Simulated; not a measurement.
# Ge2Nb8S16Se, PBE: a self-consistent calculation at fixed positions

Program: an electronic-structure code (development build), plane waves with its own PAW datasets. The cell is a crystal's, with a point defect. It was generated, and needn't be a real material.

## Input

Lengths are in Å, energies in eV and positions fractional. Keys for the starting density, mixing and convergence are left out.

```yaml
crystal:
  lattice:
    - [-5.040354, 10.506939, 4.809545]
    - [5.015163, -0.254789, 5.293932]
    - [4.845364, 5.198469, -0.08499]
  atoms:
    - { symbol: Ge, position: [0.015097, 0.00441, 0.993478] }
    - { symbol: Ge, position: [0.492032, 0.487538, 0.014241] }
    - { symbol: Nb, position: [0.298006, 0.904513, 0.593042] }
    - { symbol: Nb, position: [0.803978, 0.403034, 0.599641] }
    - { symbol: Nb, position: [0.097604, 0.687848, 0.60144] }
    - { symbol: Nb, position: [0.599381, 0.196326, 0.60192] }
    - { symbol: Nb, position: [0.296973, 0.901863, 0.203405] }
    - { symbol: Nb, position: [0.806065, 0.41332, 0.179816] }
    - { symbol: Nb, position: [0.305691, 0.499074, 0.595241] }
    - { symbol: Nb, position: [0.798858, 0.983597, 0.600843] }
    - { symbol: S, position: [0.173353, 0.54107, 0.383255] }
    - { symbol: S, position: [0.683002, 0.048171, 0.378211] }
    - { symbol: S, position: [0.443748, 0.799419, 0.383466] }
    - { symbol: S, position: [0.948937, 0.317038, 0.367771] }
    - { symbol: S, position: [0.183924, 0.557314, 0.901957] }
    - { symbol: S, position: [0.686448, 0.058442, 0.890649] }
    - { symbol: S, position: [0.179912, 0.081586, 0.362507] }
    - { symbol: S, position: [0.68273, 0.577128, 0.372317] }
    - { symbol: S, position: [0.432577, 0.30635, 0.856323] }
    - { symbol: S, position: [0.937947, 0.786993, 0.880848] }
    - { symbol: S, position: [0.20292, 0.072793, 0.871904] }
    - { symbol: S, position: [0.69734, 0.564669, 0.867077] }
    - { symbol: S, position: [0.436597, 0.301112, 0.409018] }
    - { symbol: S, position: [0.939209, 0.808935, 0.397395] }
    - { symbol: S, position: [0.43258, 0.826163, 0.87303] }
    - { symbol: S, position: [0.936449, 0.338244, 0.865365] }
    - { symbol: Se, position: [0.510933, 0.150356, 0.100393] }
kpoints:
  mp_grid: { grid: [2, 3, 3], shift: [0.5, 0.5, 0.0] }
magnetization:
  spin_polarized: false
scf:
  occupations: { method: fermi_dirac }
  lower_state_search: "off"
hamiltonian:
  pseudopotentials: { kind: paw }
  xc: pbe
basis:
  ecutwfc: 420
```

## Result

- Free energy: -64927.1602 eV per cell, -2404.7096 eV per atom (its zero depends on the PAW datasets)
- Energy extrapolated to zero smearing: -64926.8629 eV per cell
- Valence electrons: 244
- k-points at the start of the run: 9
- Spin: not polarised

Electrons near each atom are the smooth valence density's integral over a sphere (radii in Å: Ge 1.40, Nb 1.40, S 1.32, Se 1.40). The spheres may overlap, only waves up to 11 Å⁻¹ are summed, and the values aren't ionic charges.

| Atom | Electrons |
|---|---|
| Ge 1 | 12.95 |
| Ge 2 | 13.19 |
| Nb 3 | 11.45 |
| Nb 4 | 11.40 |
| Nb 5 | 11.51 |
| Nb 6 | 11.48 |
| Nb 7 | 11.47 |
| Nb 8 | 11.32 |
| Nb 9 | 11.45 |
| Nb 10 | 11.33 |
| S 11 | 5.51 |
| S 12 | 5.54 |
| S 13 | 5.71 |
| S 14 | 5.45 |
| S 15 | 5.40 |
| S 16 | 5.55 |
| S 17 | 5.43 |
| S 18 | 5.41 |
| S 19 | 5.55 |
| S 20 | 5.32 |
| S 21 | 5.40 |
| S 22 | 5.33 |
| S 23 | 5.37 |
| S 24 | 5.32 |
| S 25 | 5.27 |
| S 26 | 5.31 |
| Se 27 | 15.39 |

Long-wave Fourier components of the smooth valence density, as its integral over the cell times exp(-iG·r), in electrons:

| h k l | d, Å | Re | Im |
|---|---|---|---|
| 1 0 0 | 11.645 | -14.2 | -1.38 |
| 0 1 0 | 6.437 | 6.02 | -11.6 |
| 1 0 1 | 6.343 | -10.8 | 9.06 |
| 1 -1 0 | 6.187 | -29.0 | -30.6 |
| 0 1 1 | 5.975 | -0.15 | -15.7 |
| 0 0 1 | 5.915 | -9.67 | 9.27 |
| 2 0 0 | 5.822 | -4.87 | 14.5 |
| 1 1 1 | 5.805 | -19.4 | -6.23 |
| 2 0 1 | 5.279 | 50.4 | -10.7 |
| 1 1 0 | 5.206 | 31.9 | 11.5 |
| 1 -1 -1 | 4.933 | 39.6 | -14.6 |
| 2 -1 0 | 4.830 | 7.38 | 6.83 |
| 2 1 1 | 4.658 | -0.55 | -15.0 |
| 1 0 -1 | 4.610 | -8.66 | -7.49 |

This state isn't known to be the ground state.
